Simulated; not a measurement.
# H4Ti2Fe2, a composed functional: a self-consistent calculation at fixed positions

Program: an electronic-structure code (development build), plane waves with its own PAW datasets. The cell is strained, with displaced atoms. It was generated, and needn't be a real material.

## Input

Lengths are in Å, energies in eV and positions fractional. Keys for the starting density, mixing and convergence are left out.

```yaml
crystal:
  lattice:
    - [4.822711, 0.012471, -0.002232]
    - [-0.578188, 4.699045, 0.071487]
    - [-0.001344, 0.04331, 2.840335]
  atoms:
    - { symbol: H, position: [0.983822, 0.994201, 0.979364] }
    - { symbol: Ti, position: [0.276038, 0.243846, 0.515653] }
    - { symbol: Ti, position: [0.737291, 0.771025, 0.493385] }
    - { symbol: H, position: [0.502013, 0.001814, 0.997624] }
    - { symbol: H, position: [0.990124, 0.508749, 0.450452] }
    - { symbol: H, position: [0.517126, 0.527964, 0.023329] }
    - { symbol: Fe, position: [0.222851, 0.732871, 0.007426] }
    - { symbol: Fe, position: [0.824396, 0.245668, 0.023012] }
kpoints:
  mp_grid: { grid: [4, 4, 6], shift: [0.0, 0.5, 0.0] }
magnetization:
  spin_polarized: false
scf:
  occupations: { method: methfessel_paxton, width: 0.2282 }
  lower_state_search: "off"
hamiltonian:
  pseudopotentials: { kind: paw }
  xc: { exchange: { pbe: 0.86, b88: 0.14 }, correlation: lyp }
basis:
  ecutwfc: 420
```

## Result

- Free energy: -14030.4813 eV per cell, -1753.8102 eV per atom (its zero depends on the PAW datasets)
- Energy extrapolated to zero smearing: -14030.4796 eV per cell
- Valence electrons: 60
- k-points at the start of the run: 48
- Spin: not polarised

Electrons near each atom are the smooth valence density's integral over a sphere (radii in Å: H 0.66, Ti 1.40, Fe 1.40). The spheres may overlap, only waves up to 11 Å⁻¹ are summed, and the values aren't ionic charges.

| Atom | Electrons |
|---|---|
| H 1 | 0.81 |
| Ti 2 | 11.03 |
| Ti 3 | 11.13 |
| H 4 | 0.72 |
| H 5 | 0.72 |
| H 6 | 0.71 |
| Fe 7 | 16.02 |
| Fe 8 | 16.17 |

Long-wave Fourier components of the smooth valence density, as its integral over the cell times exp(-iG·r), in electrons:

| h k l | d, Å | Re | Im |
|---|---|---|---|
| 1 0 0 | 4.788 | 6.33 | -0.94 |
| 0 1 0 | 4.699 | 0.55 | 0.07 |
| 1 -1 0 | 3.574 | -7.40 | 5.35 |
| 1 1 0 | 3.170 | 6.93 | -0.55 |
| 0 0 1 | 2.839 | 9.50 | -1.95 |
| 0 1 1 | 2.463 | -0.85 | 0.46 |
| 1 0 1 | 2.445 | 8.25 | -1.85 |
| 1 0 -1 | 2.439 | 4.85 | -0.18 |
| 0 1 -1 | 2.398 | -0.62 | -0.21 |
| 2 0 0 | 2.394 | -24.5 | 5.69 |
| 0 2 0 | 2.349 | -28.5 | -1.79 |
| 1 -1 -1 | 2.246 | -28.0 | 1.85 |
| 2 -1 0 | 2.244 | -13.3 | 3.93 |
| 1 -2 0 | 2.217 | -1.13 | 1.41 |

This state isn't known to be the ground state.
